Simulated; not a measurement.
# Cu2Si2Sm2, PBE: a self-consistent calculation at fixed positions

Program: an electronic-structure code (development build), plane waves with its own PAW datasets. The cell is strained, with displaced atoms. It was generated, and needn't be a real material.

## Input

Lengths are in Å, energies in eV and positions fractional. Keys for the starting density, mixing and convergence are left out.

```yaml
crystal:
  lattice:
    - [4.208779, 0.078076, 0.003]
    - [-2.036773, 3.622263, 0.065596]
    - [0.005498, 0.141974, 7.634398]
  atoms:
    - { symbol: Cu, position: [0.338054, 0.693966, 0.235941], spin: 1.0 }
    - { symbol: Cu, position: [0.663663, 0.314788, 0.756951], spin: -1.0 }
    - { symbol: Si, position: [0.351906, 0.660029, 0.737139] }
    - { symbol: Si, position: [0.672573, 0.347302, 0.257052] }
    - { symbol: Sm, position: [0.037621, 0.003467, 0.998645], spin: 5.0 }
    - { symbol: Sm, position: [0.97377, 0.00178, 0.501262], spin: -5.0 }
kpoints:
  mp_grid: { grid: [5, 5, 3], shift: [0.5, 0.5, 0.0] }
magnetization:
  spin_polarized: true
scf:
  occupations: { method: fermi_dirac, width: 0.023 }
hamiltonian:
  pseudopotentials: { kind: paw }
  xc: pbe
basis:
  ecutwfc: 420
```

## Result

- Free energy: -31013.5949 eV per cell, -5168.9325 eV per atom (its zero depends on the PAW datasets)
- Energy extrapolated to zero smearing: -31013.5687 eV per cell
- Valence electrons: 78
- k-points at the start of the run: 38
- Spin: collinear
- Total spin moment of the cell: about 0.1 μB

Electrons near each atom are the smooth valence density's integral over a sphere (radii in Å: Cu 1.40, Si 1.40, Sm 1.40). The spheres may overlap, only waves up to 11 Å⁻¹ are summed, and the values aren't ionic charges. The spin moments are the program's own, from other spheres that don't overlap.

| Atom | Electrons | Spin moment, μB |
|---|---|---|
| Cu 1 | 18.70 | 0.01 |
| Cu 2 | 18.71 | 0.01 |
| Si 3 | 3.45 | 0.01 |
| Si 4 | 3.42 | 0.01 |
| Sm 5 | 13.75 | 5.43 |
| Sm 6 | 13.79 | -5.42 |

Long-wave Fourier components of the smooth valence density, as the integral over the cell of the density times exp(-iG·r), in electrons:

| h k l | d, Å | Re | Im |
|---|---|---|---|
| 0 0 1 | 7.630 | 1.96 | 0.28 |
| 0 0 2 | 3.815 | -14.1 | -1.55 |
| 1 0 0 | 3.706 | 1.94 | -0.49 |
| 0 1 0 | 3.658 | 6.98 | 0.03 |
| 1 -1 0 | 3.590 | -0.23 | -0.73 |
| 1 0 1 | 3.359 | -24.6 | -4.31 |
| 0 1 1 | 3.347 | 25.2 | -0.08 |
| 1 0 -1 | 3.309 | 22.4 | -4.40 |
| 1 -1 -1 | 3.271 | -22.7 | -4.01 |
| 0 1 -1 | 3.252 | -26.3 | 1.08 |
| 1 -1 1 | 3.226 | 20.3 | -2.35 |
| 0 1 2 | 2.690 | 30.0 | 0.00 |
| 1 0 2 | 2.684 | 27.0 | -0.10 |
| 1 -1 -2 | 2.638 | 28.6 | -0.61 |

This state isn't known to be the ground state. An open f shell has many self-consistent states, and a run often ends in a higher one.
